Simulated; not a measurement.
# GaClS, a composed functional: a self-consistent calculation at fixed positions

Program: an electronic-structure code (development build), plane waves with its own PAW datasets. The system is an isolated atom, molecule or cluster in a periodic box.

## Input

Lengths are in Å, energies in eV and positions fractional. Keys for the starting density, mixing and convergence are left out.

```yaml
crystal:
  lattice:
    - [11.364275, 0.0, 0.0]
    - [0.0, 9.813581, 0.0]
    - [0.0, 0.0, 9.316194]
  atoms:
    - { symbol: Ga, position: [0.501132773, 0.419889573, 0.567366485], spin: 1.0 }
    - { symbol: Cl, position: [0.629830754, 0.465208234, 0.423093715] }
    - { symbol: S, position: [0.370169246, 0.580110427, 0.576906285] }
kpoints:
  mp_grid: { grid: [1, 1, 1], shift: [0, 0, 0] }
magnetization:
  spin_polarized: true
scf:
  occupations: { method: fermi_dirac, width: 0.0263 }
hamiltonian:
  pseudopotentials: { kind: paw }
  xc:
    exchange: pbe
    correlation: pbe
    exx: { coeff: 0.488, omega: 0.335 }
basis:
  ecutwfc: 420
total_charge: 1
```

## Result

- Free energy: -5760.4579 eV per cell, -1920.1526 eV per atom (its zero depends on the PAW datasets)
- Valence electrons: 25
- k-points at the start of the run: 1
- Spin: collinear
- Total spin moment of the cell: about 1.0 μB

Electrons near each atom are the smooth valence density's integral over a sphere (radii in Å: Ga 1.40, Cl 1.28, S 1.32). The spheres may overlap, only waves up to 11 Å⁻¹ are summed, and the values aren't ionic charges. The spin moments are the program's own, from other spheres that don't overlap.

| Atom | Electrons | Spin moment, μB |
|---|---|---|
| Ga 1 | 12.01 | -0.01 |
| Cl 2 | 6.23 | 0.01 |
| S 3 | 4.93 | 0.52 |

Long-wave Fourier components of the smooth valence density, as its integral over the cell times exp(-iG·r), in electrons:

| h k l | d, Å | Re | Im |
|---|---|---|---|
| 1 0 0 | 11.364 | -20.2 | 0.91 |
| 0 1 0 | 9.814 | -21.5 | -4.40 |
| 0 0 1 | 9.316 | -21.2 | 4.22 |
| 1 1 0 | 7.428 | 20.2 | 3.45 |
| 1 -1 0 | 7.428 | 14.6 | -5.81 |
| 1 0 1 | 7.205 | 21.0 | -5.12 |
| 1 0 -1 | 7.205 | 13.6 | 3.44 |
| 0 1 1 | 6.756 | 18.7 | 0.69 |
| 0 1 -1 | 6.756 | 17.9 | 7.37 |
| 1 1 1 | 5.808 | -21.3 | 0.64 |
| 1 1 -1 | 5.808 | -13.0 | -6.95 |
| 1 -1 1 | 5.808 | -14.9 | 8.43 |
| 1 -1 -1 | 5.808 | -10.3 | 2.07 |
| 2 0 0 | 5.682 | 10.5 | -1.24 |

This state isn't known to be the ground state.
